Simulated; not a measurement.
# SmO6C3H3, PBE: a self-consistent calculation at fixed positions

Program: an electronic-structure code (development build), plane waves with its own PAW datasets. The cell matches entry 2209751 of the Crystallography Open Database, at 1.031 times its volume per atom.

## Input

Lengths are in Å, energies in eV and positions fractional. Keys for the starting density, mixing and convergence are left out.

```yaml
crystal:
  lattice:
    - [5.305268, 3.062993, 1.349002]
    - [-5.305268, 3.062993, 1.349002]
    - [0.0, -6.125996, 1.349002]
  atoms:
    - { symbol: Sm, position: [0.8458, 0.8457, 0.8458] }
    - { symbol: O, position: [0.9631, 0.5658, 0.9631] }
    - { symbol: O, position: [0.9631, 0.9631, 0.5658] }
    - { symbol: O, position: [0.5658, 0.9631, 0.9631] }
    - { symbol: O, position: [0.2575, 0.514, 0.2575] }
    - { symbol: O, position: [0.2575, 0.2575, 0.514] }
    - { symbol: O, position: [0.514, 0.2575, 0.2575] }
    - { symbol: C, position: [0.2319, 0.6942, 0.2319] }
    - { symbol: C, position: [0.2319, 0.2319, 0.6942] }
    - { symbol: C, position: [0.6942, 0.2319, 0.2319] }
    - { symbol: H, position: [0.468779, 0.984352, 0.468779] }
    - { symbol: H, position: [0.468779, 0.468779, 0.984351] }
    - { symbol: H, position: [0.984352, 0.468779, 0.468779] }
kpoints:
  mp_grid: { grid: [5, 5, 5], shift: [0.5, 0.5, 0.5] }
magnetization:
  spin_polarized: false
scf:
  occupations: { method: fermi_dirac }
  lower_state_search: "off"
hamiltonian:
  pseudopotentials: { kind: paw }
  xc: pbe
basis:
  ecutwfc: 420
```

## Result

- Free energy: -12448.1548 eV per cell, -957.5504 eV per atom (its zero depends on the PAW datasets)
- Energy extrapolated to zero smearing: -12447.7899 eV per cell
- Valence electrons: 67
- k-points at the start of the run: 39
- Spin: not polarised

Electrons near each atom are the smooth valence density's integral over a sphere (radii in Å: Sm 1.40, O 0.95, C 1.06, H 0.66). The spheres may overlap, only waves up to 11 Å⁻¹ are summed, and the values aren't ionic charges.

| Atom | Electrons |
|---|---|
| Sm 1 | 13.50 |
| O 2 | 5.98 |
| O 3 | 5.98 |
| O 4 | 5.98 |
| O 5 | 5.95 |
| O 6 | 5.95 |
| O 7 | 5.95 |
| C 8 | 5.60 |
| C 9 | 5.61 |
| C 10 | 5.61 |
| H 11 | 0.90 |
| H 12 | 0.90 |
| H 13 | 0.90 |

Long-wave Fourier components of the smooth valence density, as its integral over the cell times exp(-iG·r), in electrons:

| h k l | d, Å | Re | Im |
|---|---|---|---|
| 0 1 -1 | 5.305 | 10.5 | 0.01 |
| 1 -1 0 | 5.305 | 10.5 | -0.01 |
| 1 0 -1 | 5.305 | 10.5 | 0.00 |
| 1 0 0 | 3.704 | 4.45 | 0.34 |
| 0 0 1 | 3.704 | 4.45 | 0.34 |
| 0 1 0 | 3.704 | 4.45 | 0.34 |
| 1 -2 1 | 3.063 | -5.10 | -1.23 |
| 1 1 -2 | 3.063 | -5.10 | -1.21 |
| 2 -1 -1 | 3.063 | -5.10 | 1.21 |
| 1 -1 1 | 3.037 | -9.68 | 14.6 |
| 1 1 -1 | 3.037 | -9.70 | 14.6 |
| 1 -1 -1 | 3.037 | -9.70 | -14.6 |
| 0 2 -2 | 2.653 | 16.8 | 0.01 |
| 2 -2 0 | 2.653 | 16.8 | -0.01 |

This state isn't known to be the ground state.
